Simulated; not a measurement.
# B3N6NaPb4, PBE: a self-consistent calculation at fixed positions

Program: an electronic-structure code (development build), plane waves with its own PAW datasets. The cell is a known structure type with other elements put in, then strained and with its atoms displaced. It was generated, and needn't be a real material.

## Input

Lengths are in Å, energies in eV and positions fractional. Keys for the starting density, mixing and convergence are left out.

```yaml
crystal:
  lattice:
    - [-3.68137, 3.628862, 3.668167]
    - [3.63928, -3.608003, 3.605217]
    - [3.742633, 3.669266, -3.647308]
  atoms:
    - { symbol: B, position: [0.00026, 0.48926, 0.508196] }
    - { symbol: B, position: [0.493673, 0.999194, 0.498454] }
    - { symbol: B, position: [0.489655, 0.495049, 0.991305] }
    - { symbol: "N", position: [0.984096, 0.325266, 0.300566] }
    - { symbol: "N", position: [0.318904, 0.995279, 0.323341] }
    - { symbol: "N", position: [0.990706, 0.679486, 0.680862] }
    - { symbol: "N", position: [0.66976, 0.009417, 0.68202] }
    - { symbol: "N", position: [0.322801, 0.328017, 0.999522] }
    - { symbol: "N", position: [0.67292, 0.664748, 0.011461] }
    - { symbol: Na, position: [0.994257, 0.002926, 0.020797] }
    - { symbol: Pb, position: [0.50393, 0.50224, 0.518441] }
    - { symbol: Pb, position: [0.517119, 0.010939, 0.012856] }
    - { symbol: Pb, position: [0.010841, 0.025144, 0.502157] }
    - { symbol: Pb, position: [0.982413, 0.509512, 0.963364] }
kpoints:
  mp_grid: { grid: [4, 4, 4], shift: [0.0, 0.5, 0.0] }
magnetization:
  spin_polarized: false
scf:
  occupations: { method: fermi_dirac }
  lower_state_search: "off"
hamiltonian:
  pseudopotentials: { kind: paw }
  xc: pbe
basis:
  ecutwfc: 420
```

## Result

- Free energy: -51882.0625 eV per cell, -3705.8616 eV per atom (its zero depends on the PAW datasets)
- Energy extrapolated to zero smearing: -51882.0417 eV per cell
- Valence electrons: 104
- k-points at the start of the run: 32
- Spin: not polarised

Electrons near each atom are the smooth valence density's integral over a sphere (radii in Å: B 1.15, N 1.02, Na 1.40, Pb 1.40). The spheres may overlap, only waves up to 11 Å⁻¹ are summed, and the values aren't ionic charges.

| Atom | Electrons |
|---|---|
| B 1 | 4.31 |
| B 2 | 4.95 |
| B 3 | 5.29 |
| N 4 | 5.07 |
| N 5 | 5.17 |
| N 6 | 5.03 |
| N 7 | 5.13 |
| N 8 | 5.16 |
| N 9 | 5.24 |
| Na 10 | 8.67 |
| Pb 11 | 11.91 |
| Pb 12 | 11.92 |
| Pb 13 | 11.91 |
| Pb 14 | 11.97 |

Long-wave Fourier components of the smooth valence density, as its integral over the cell times exp(-iG·r), in electrons:

| h k l | d, Å | Re | Im |
|---|---|---|---|
| 0 0 1 | 5.233 | 7.37 | 1.74 |
| 1 0 -1 | 5.211 | 6.71 | 2.00 |
| 1 0 0 | 5.167 | 6.52 | 2.43 |
| 0 1 0 | 5.151 | 6.23 | -2.19 |
| 1 -1 0 | 5.146 | 6.36 | -0.66 |
| 0 1 -1 | 5.136 | 6.13 | 6.11 |
| 1 -1 -1 | 3.690 | -12.7 | 0.16 |
| 1 -1 1 | 3.649 | -11.3 | -1.77 |
| 1 1 -1 | 3.636 | -11.2 | 4.97 |
| 1 0 -2 | 3.026 | -6.88 | -3.06 |
| 0 1 1 | 3.008 | -5.38 | -3.20 |
| 1 0 1 | 3.000 | -4.69 | 2.40 |
| 0 1 -2 | 2.999 | -3.87 | 3.12 |
| 2 -1 -1 | 2.998 | -6.09 | -0.20 |

This state isn't known to be the ground state.
